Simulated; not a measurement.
# Cr2O4H2, r2SCAN: a self-consistent calculation at fixed positions

Program: an electronic-structure code (development build), plane waves with its own PAW datasets. The cell is a known structure type with other elements put in, at an estimated volume. It was generated, and needn't be a real material.

## Input

Lengths are in Å, energies in eV and positions fractional. Keys for the starting density, mixing and convergence are left out.

```yaml
crystal:
  lattice:
    - [4.79778342, 0.0, 0.0]
    - [0.0, 4.23879918, 0.0]
    - [0.0, 0.0, 2.91837176]
  atoms:
    - { symbol: Cr, position: [0.0, 0.262, 0.0] }
    - { symbol: Cr, position: [0.5, 0.738, 0.5] }
    - { symbol: O, position: [0.345, 0.509, 0.0] }
    - { symbol: O, position: [0.845, 0.491, 0.5] }
    - { symbol: O, position: [0.636, 0.015, 0.0] }
    - { symbol: O, position: [0.136, 0.985, 0.5] }
    - { symbol: H, position: [0.473, 0.215, 0.0] }
    - { symbol: H, position: [0.973, 0.785, 0.5] }
kpoints:
  mp_grid: { grid: [4, 4, 6], shift: [0.0, 0.5, 0.5] }
magnetization:
  spin_polarized: true
scf:
  occupations: { method: gaussian, width: 0.0288 }
hamiltonian:
  pseudopotentials: { kind: paw }
  xc: r2scan
basis:
  ecutwfc: 500
```

## Result

- Free energy: -9076.0701 eV per cell, -1134.5088 eV per atom (its zero depends on the PAW datasets)
- Energy extrapolated to zero smearing: -9076.0701 eV per cell
- Valence electrons: 54
- k-points at the start of the run: 18
- Spin: collinear
- Total spin moment of the cell: about 6.0 μB

Electrons near each atom are the smooth valence density's integral over a sphere (radii in Å: Cr 1.40, O 0.95, H 0.66). The spheres may overlap, only waves up to 11 Å⁻¹ are summed, and the values aren't ionic charges. The spin moments are the program's own, from other spheres that don't overlap.

| Atom | Electrons | Spin moment, μB |
|---|---|---|
| Cr 1 | 14.32 | 2.38 |
| Cr 2 | 14.32 | 2.38 |
| O 3 | 5.88 | 0.02 |
| O 4 | 5.88 | 0.02 |
| O 5 | 5.88 | 0.00 |
| O 6 | 5.88 | 0.00 |
| H 7 | 0.78 | 0.01 |
| H 8 | 0.78 | 0.01 |

Long-wave Fourier components of the smooth valence density, as the integral over the cell of the density times exp(-iG·r), in electrons:

| h k l | d, Å | Re | Im |
|---|---|---|---|
| 0 1 0 | 4.239 | -1.44 | 0.00 |
| 1 1 0 | 3.177 | 0.95 | -17.8 |
| 1 -1 0 | 3.177 | -0.95 | 17.8 |
| 1 0 1 | 2.493 | 5.90 | -0.75 |
| 1 0 -1 | 2.493 | 5.90 | -0.75 |
| 0 1 1 | 2.404 | 0.00 | -16.9 |
| 0 1 -1 | 2.404 | 0.00 | -16.9 |
| 2 0 0 | 2.399 | 12.8 | -0.23 |
| 1 1 1 | 2.149 | -1.84 | 10.5 |
| 1 1 -1 | 2.149 | -1.84 | 10.5 |
| 1 -1 1 | 2.149 | -1.84 | 10.5 |
| 1 -1 -1 | 2.149 | -1.84 | 10.5 |
| 0 2 0 | 2.119 | -1.50 | 0.00 |
| 2 1 0 | 2.088 | 0.59 | -12.4 |

This state isn't known to be the ground state.
